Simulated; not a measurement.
# Bi2O2Cl2, a composed functional: a self-consistent calculation at fixed positions

Program: an electronic-structure code (development build), plane waves with its own PAW datasets. The cell is strained, with displaced atoms. It was generated, and needn't be a real material.

## Input

Lengths are in Å, energies in eV and positions fractional. Keys for the starting density, mixing and convergence are left out.

```yaml
crystal:
  lattice:
    - [3.979732, 0.013611, -0.007483]
    - [0.013611, 3.973329, 0.017551]
    - [-0.014178, 0.033252, 7.395072]
  atoms:
    - { symbol: Bi, position: [0.040158, 0.51708, 0.180319] }
    - { symbol: Bi, position: [0.481349, 0.943888, 0.751768] }
    - { symbol: O, position: [0.976415, 0.994193, 0.016616] }
    - { symbol: O, position: [0.53058, 0.494465, 0.990064] }
    - { symbol: Cl, position: [0.016178, 0.517035, 0.634331] }
    - { symbol: Cl, position: [0.528784, 0.987998, 0.348134] }
kpoints:
  mp_grid: { grid: [5, 5, 3], shift: [0.5, 0.5, 0.0] }
magnetization:
  spin_polarized: false
scf:
  occupations: { method: fermi_dirac }
  lower_state_search: "off"
hamiltonian:
  pseudopotentials: { kind: paw }
  xc: { exchange: { slater: 0.25, rpw86: 0.75 }, correlation: lda }
basis:
  ecutwfc: 420
```

## Result

- Free energy: -28255.0413 eV per cell, -4709.1735 eV per atom (its zero depends on the PAW datasets)
- Energy extrapolated to zero smearing: -28255.0408 eV per cell
- Valence electrons: 56
- k-points at the start of the run: 38
- Spin: not polarised

Electrons near each atom are the smooth valence density's integral over a sphere (radii in Å: Bi 1.40, O 0.95, Cl 1.28). The spheres may overlap, only waves up to 11 Å⁻¹ are summed, and the values aren't ionic charges.

| Atom | Electrons |
|---|---|
| Bi 1 | 12.56 |
| Bi 2 | 12.46 |
| O 3 | 5.55 |
| O 4 | 5.52 |
| Cl 5 | 6.27 |
| Cl 6 | 6.26 |

Long-wave Fourier components of the smooth valence density, as its integral over the cell times exp(-iG·r), in electrons:

| h k l | d, Å | Re | Im |
|---|---|---|---|
| 0 0 1 | 7.395 | 9.54 | 0.45 |
| 1 0 0 | 3.980 | -0.18 | -1.51 |
| 0 1 0 | 3.973 | -0.47 | 5.33 |
| 0 0 2 | 3.697 | -7.39 | -7.49 |
| 0 1 1 | 3.513 | -5.63 | 9.06 |
| 1 0 -1 | 3.510 | 3.26 | 11.6 |
| 1 0 1 | 3.499 | 3.20 | -10.5 |
| 0 1 -1 | 3.487 | -1.06 | -9.14 |
| 1 1 0 | 2.821 | -11.4 | 0.42 |
| 1 -1 0 | 2.802 | -12.2 | 3.06 |
| 0 1 2 | 2.719 | -1.97 | 6.90 |
| 1 0 -2 | 2.714 | 5.23 | 15.7 |
| 1 0 2 | 2.704 | 0.96 | -9.21 |
| 0 1 -2 | 2.695 | -3.35 | -12.7 |

This state isn't known to be the ground state.
